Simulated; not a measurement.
# Hg2La, a composed functional: a self-consistent calculation at fixed positions

Program: an electronic-structure code (development build), plane waves with its own PAW datasets. The cell is strained, with displaced atoms. It was generated, and needn't be a real material.

## Input

Lengths are in Å, energies in eV and positions fractional. Keys for the starting density, mixing and convergence are left out.

```yaml
crystal:
  lattice:
    - [4.920419, 0.045926, 0.038382]
    - [-2.420436, 4.220557, 0.030774]
    - [0.028245, 0.042457, 3.657365]
  atoms:
    - { symbol: Hg, position: [0.356969, 0.656787, 0.467324] }
    - { symbol: Hg, position: [0.682746, 0.312642, 0.576226] }
    - { symbol: La, position: [0.013401, 0.999864, 0.990096] }
kpoints:
  mp_grid: { grid: [4, 4, 5], shift: [0.5, 0.5, 0.5] }
magnetization:
  spin_polarized: false
scf:
  occupations: { method: gaussian, width: 0.0144 }
  lower_state_search: "off"
hamiltonian:
  pseudopotentials: { kind: paw }
  xc: { exchange: r2scan, correlation: pbe }
basis:
  ecutwfc: 500
```

## Result

- Free energy: -33917.5373 eV per cell, -11305.8458 eV per atom (its zero depends on the PAW datasets)
- Energy extrapolated to zero smearing: -33917.5368 eV per cell
- Valence electrons: 51
- k-points at the start of the run: 40
- Spin: not polarised

Electrons near each atom are the smooth valence density's integral over a sphere (radii in Å: Hg 1.40, La 1.40). The spheres may overlap, only waves up to 11 Å⁻¹ are summed, and the values aren't ionic charges.

| Atom | Electrons |
|---|---|
| Hg 1 | 18.72 |
| Hg 2 | 18.73 |
| La 3 | 8.20 |

Long-wave Fourier components of the smooth valence density, as its integral over the cell times exp(-iG·r), in electrons:

| h k l | d, Å | Re | Im |
|---|---|---|---|
| 1 0 0 | 4.290 | -9.90 | 1.50 |
| 0 1 0 | 4.242 | -8.36 | -1.42 |
| 1 -1 0 | 4.222 | -9.26 | 2.96 |
| 0 0 1 | 3.656 | -21.7 | 4.06 |
| 1 0 1 | 2.818 | 8.11 | -1.31 |
| 0 1 1 | 2.802 | 20.9 | -0.48 |
| 1 -1 1 | 2.766 | 20.1 | -6.35 |
| 1 -1 -1 | 2.762 | 7.72 | -0.88 |
| 1 0 -1 | 2.749 | 21.3 | -0.27 |
| 0 1 -1 | 2.738 | 6.55 | 0.57 |
| 1 1 0 | 2.472 | 23.2 | -0.81 |
| 2 -1 0 | 2.460 | 21.8 | -7.38 |
| 1 -2 0 | 2.433 | 21.7 | -6.51 |
| 2 0 0 | 2.145 | -5.85 | 1.65 |

This state isn't known to be the ground state.
